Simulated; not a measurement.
# V2F4, PBEsol +U with spin-orbit coupling: a self-consistent calculation at fixed positions

Program: an electronic-structure code (development build), plane waves with its own PAW datasets. The cell is a known structure type with other elements put in, at an estimated volume. It was generated, and needn't be a real material.

## Input

Lengths are in Å, energies in eV and positions fractional. Keys for the starting density, mixing and convergence are left out.

```yaml
crystal:
  lattice:
    - [4.93161348, 0.0, 0.0]
    - [0.0, 4.93161348, 0.0]
    - [0.0, 0.0, 3.24180439]
  atoms:
    - { symbol: V, position: [0.0, 0.0, 0.0] }
    - { symbol: V, position: [0.5, 0.5, 0.5] }
    - { symbol: F, position: [0.304, 0.304, 0.0] }
    - { symbol: F, position: [0.696, 0.696, 0.0] }
    - { symbol: F, position: [0.804, 0.196, 0.5] }
    - { symbol: F, position: [0.196, 0.804, 0.5] }
kpoints:
  mp_grid: { grid: [4, 4, 6], shift: [0.5, 0.5, 0.0] }
magnetization:
  noncollinear: true
  spin_orbit: true
scf:
  occupations: { method: fermi_dirac, width: 0.0416 }
hamiltonian:
  pseudopotentials: { kind: paw_fr }
  xc: pbesol
  hubbard:
    projectors: all-electron-ortho-atomic
    sites: [{ species: V, l: d, u_eff: 2.15 }]
basis:
  ecutwfc: 420
```

## Result

- Free energy: -8969.5816 eV per cell, -1494.9303 eV per atom (its zero depends on the PAW datasets)
- Energy extrapolated to zero smearing: -8969.5764 eV per cell
- Valence electrons: 54
- k-points at the start of the run: 12
- Spin: spinor wavefunctions, with every site's spin moment under 0.01 μB

Electrons near each atom are the smooth valence density's integral over a sphere (radii in Å: V 1.40, F 0.96). The spheres may overlap, only waves up to 11 Å⁻¹ are summed, and the values aren't ionic charges.

| Atom | Electrons |
|---|---|
| V 1 | 12.08 |
| V 2 | 12.08 |
| F 3 | 6.72 |
| F 4 | 6.72 |
| F 5 | 6.72 |
| F 6 | 6.72 |

Eigenvalues of the Hubbard occupation matrices (spin and orbital together):

- V 1 3d: 0.05 0.05 0.11 0.11 0.11 0.11 0.51 0.51 0.99 0.99
- V 2 3d: 0.05 0.05 0.11 0.11 0.11 0.11 0.51 0.51 0.99 0.99

Long-wave Fourier components of the smooth valence density, as its integral over the cell times exp(-iG·r), in electrons:

| h k l | d, Å | Re | Im |
|---|---|---|---|
| 1 1 0 | 3.487 | 20.8 | 0.00 |
| 1 -1 0 | 3.487 | 20.8 | 0.00 |
| 0 1 1 | 2.709 | 8.64 | 0.00 |
| 0 1 -1 | 2.709 | 8.64 | 0.00 |
| 1 0 1 | 2.709 | 8.64 | 0.00 |
| 1 0 -1 | 2.709 | 8.64 | 0.00 |
| 0 2 0 | 2.466 | -0.60 | 0.00 |
| 2 0 0 | 2.466 | -0.60 | 0.00 |
| 1 1 1 | 2.374 | -16.6 | 0.00 |
| 1 1 -1 | 2.374 | -16.6 | 0.00 |
| 1 -1 1 | 2.374 | 16.6 | 0.00 |
| 1 -1 -1 | 2.374 | 16.6 | 0.00 |
| 1 2 0 | 2.205 | 10.3 | 0.00 |
| 1 -2 0 | 2.205 | -10.3 | 0.00 |

A later search on this cell and these settings reached a state 790 meV per atom lower, so the state above isn't the ground state.
